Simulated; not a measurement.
# O6CoSr4Cl2, r2SCAN: a self-consistent calculation at fixed positions

Program: an electronic-structure code (development build), plane waves with its own PAW datasets. The cell is a crystal's, with a point defect. It was generated, and needn't be a real material.

## Input

Lengths are in Å, energies in eV and positions fractional. Keys for the starting density, mixing and convergence are left out.

```yaml
crystal:
  lattice:
    - [3.889426, -0.069746, 0.008012]
    - [-0.069746, 3.862362, 0.097764]
    - [0.029375, 0.358449, 14.390645]
  atoms:
    - { symbol: O, position: [0.239171, 0.253581, 0.07629] }
    - { symbol: O, position: [0.747113, 0.733844, 0.925036] }
    - { symbol: Co, position: [0.23161, 0.262026, 0.201308] }
    - { symbol: Sr, position: [0.750904, 0.758911, 0.341324] }
    - { symbol: Sr, position: [0.239938, 0.255661, 0.649356] }
    - { symbol: Sr, position: [0.755107, 0.753298, 0.101143] }
    - { symbol: Sr, position: [0.252845, 0.220852, 0.900088] }
    - { symbol: Cl, position: [0.260545, 0.258232, 0.426351] }
    - { symbol: Cl, position: [0.739465, 0.755865, 0.57607] }
    - { symbol: O, position: [0.242872, 0.763307, 0.227581] }
    - { symbol: O, position: [0.752489, 0.248172, 0.225326] }
    - { symbol: O, position: [0.752731, 0.247433, 0.770238] }
    - { symbol: O, position: [0.235801, 0.745197, 0.767547] }
kpoints:
  mp_grid: { grid: [5, 5, 2], shift: [0.5, 0.0, 0.5] }
magnetization:
  spin_polarized: false
scf:
  occupations: { method: fermi_dirac, width: 0.0275 }
  lower_state_search: "off"
hamiltonian:
  pseudopotentials: { kind: paw }
  xc: r2scan
basis:
  ecutwfc: 500
```

## Result

- Free energy: -24940.8753 eV per cell, -1918.5289 eV per atom (its zero depends on the PAW datasets)
- Energy extrapolated to zero smearing: -24940.8591 eV per cell
- Valence electrons: 107
- k-points at the start of the run: 25
- Spin: not polarised

Electrons near each atom are the smooth valence density's integral over a sphere (radii in Å: O 0.95, Co 1.39, Sr 1.40, Cl 1.28). The spheres may overlap, only waves up to 11 Å⁻¹ are summed, and the values aren't ionic charges.

| Atom | Electrons |
|---|---|
| O 1 | 5.66 |
| O 2 | 5.46 |
| Co 3 | 17.41 |
| Sr 4 | 8.09 |
| Sr 5 | 8.06 |
| Sr 6 | 8.10 |
| Sr 7 | 8.01 |
| Cl 8 | 6.28 |
| Cl 9 | 6.30 |
| O 10 | 5.70 |
| O 11 | 5.71 |
| O 12 | 5.33 |
| O 13 | 5.35 |

Long-wave Fourier components of the smooth valence density, as its integral over the cell times exp(-iG·r), in electrons:

| h k l | d, Å | Re | Im |
|---|---|---|---|
| 0 0 1 | 14.377 | 11.3 | -16.1 |
| 0 0 2 | 7.188 | -22.1 | -10.3 |
| 0 0 3 | 4.792 | -11.3 | 10.0 |
| 1 0 0 | 3.888 | 2.58 | -13.6 |
| 0 1 0 | 3.857 | -0.02 | -13.6 |
| 0 1 1 | 3.773 | -5.15 | -3.39 |
| 1 0 1 | 3.758 | -3.99 | -5.03 |
| 1 0 -1 | 3.748 | 6.38 | -2.25 |
| 0 1 -1 | 3.679 | 5.53 | -4.45 |
| 0 0 4 | 3.594 | -1.93 | 13.1 |
| 0 1 2 | 3.472 | -8.23 | 11.1 |
| 1 0 2 | 3.427 | -10.8 | 8.28 |
| 1 0 -2 | 3.412 | 6.18 | 11.8 |
| 0 1 -2 | 3.329 | 8.84 | 8.79 |

This state isn't known to be the ground state.
